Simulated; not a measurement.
# Nb4Hf6Sn6, r2SCAN: a self-consistent calculation at fixed positions

Program: an electronic-structure code (development build), plane waves with its own PAW datasets. The cell is disordered. It was generated, and needn't be a real material.

## Input

Lengths are in Å, energies in eV and positions fractional. Keys for the starting density, mixing and convergence are left out.

```yaml
crystal:
  lattice:
    - [6.080843, 0.98662, 0.23772]
    - [-0.531726, 7.786789, -0.036032]
    - [-0.053947, -0.072622, 7.698948]
  atoms:
    - { symbol: Nb, position: [0.175005, 0.160865, 0.125721] }
    - { symbol: Nb, position: [0.297748, 0.622937, 0.347957] }
    - { symbol: Nb, position: [0.674915, 0.634847, 0.094221] }
    - { symbol: Nb, position: [0.03775, 0.697034, 0.669492] }
    - { symbol: Hf, position: [0.633657, 0.498847, 0.721863] }
    - { symbol: Hf, position: [0.871853, 0.388832, 0.360457] }
    - { symbol: Hf, position: [0.141305, 0.518883, 0.001039] }
    - { symbol: Hf, position: [0.538915, 0.076509, 0.711636] }
    - { symbol: Hf, position: [0.006927, 0.065748, 0.564796] }
    - { symbol: Hf, position: [0.629594, 0.256554, 0.052636] }
    - { symbol: Sn, position: [0.363861, 0.798265, 0.882019] }
    - { symbol: Sn, position: [0.223587, 0.359328, 0.660627] }
    - { symbol: Sn, position: [0.408798, 0.984, 0.37549] }
    - { symbol: Sn, position: [0.941688, 0.959039, 0.914941] }
    - { symbol: Sn, position: [0.979314, 0.875977, 0.245451] }
    - { symbol: Sn, position: [0.696199, 0.729437, 0.443818] }
kpoints:
  mp_grid: { grid: [3, 3, 3], shift: [0.5, 0.5, 0.0] }
magnetization:
  spin_polarized: false
scf:
  occupations: { method: fermi_dirac }
  lower_state_search: "off"
hamiltonian:
  pseudopotentials: { kind: paw }
  xc: r2scan
basis:
  ecutwfc: 500
```

## Result

- Free energy: -148877.1575 eV per cell, -9304.8223 eV per atom (its zero depends on the PAW datasets)
- Energy extrapolated to zero smearing: -148876.9154 eV per cell
- Valence electrons: 292
- k-points at the start of the run: 14
- Spin: not polarised

Electrons near each atom are the smooth valence density's integral over a sphere (radii in Å: Nb 1.40, Hf 1.40, Sn 1.40). The spheres may overlap, only waves up to 11 Å⁻¹ are summed, and the values aren't ionic charges.

| Atom | Electrons |
|---|---|
| Nb 1 | 11.33 |
| Nb 2 | 11.24 |
| Nb 3 | 11.31 |
| Nb 4 | 11.42 |
| Hf 5 | 23.87 |
| Hf 6 | 23.91 |
| Hf 7 | 23.93 |
| Hf 8 | 23.95 |
| Hf 9 | 24.02 |
| Hf 10 | 23.84 |
| Sn 11 | 12.55 |
| Sn 12 | 12.51 |
| Sn 13 | 12.53 |
| Sn 14 | 12.61 |
| Sn 15 | 12.61 |
| Sn 16 | 12.74 |

Long-wave Fourier components of the smooth valence density, as its integral over the cell times exp(-iG·r), in electrons:

| h k l | d, Å | Re | Im |
|---|---|---|---|
| 0 1 0 | 7.771 | -9.85 | -11.7 |
| 0 0 1 | 7.695 | -2.18 | 16.0 |
| 1 0 0 | 6.136 | 10.5 | 14.2 |
| 0 1 -1 | 5.513 | -20.8 | -11.4 |
| 0 1 1 | 5.423 | -16.1 | 5.06 |
| 1 1 0 | 5.049 | 13.9 | -4.16 |
| 1 0 1 | 4.873 | -10.2 | -34.2 |
| 1 0 -1 | 4.725 | -16.0 | 14.2 |
| 1 -1 0 | 4.612 | -11.5 | -14.5 |
| 1 1 1 | 4.251 | -11.4 | 40.1 |
| 1 1 -1 | 4.192 | 29.4 | 34.1 |
| 1 -1 1 | 4.016 | -13.3 | 5.63 |
| 1 -1 -1 | 3.899 | -19.8 | -12.5 |
| 0 2 0 | 3.885 | 35.5 | -15.0 |

This state isn't known to be the ground state.
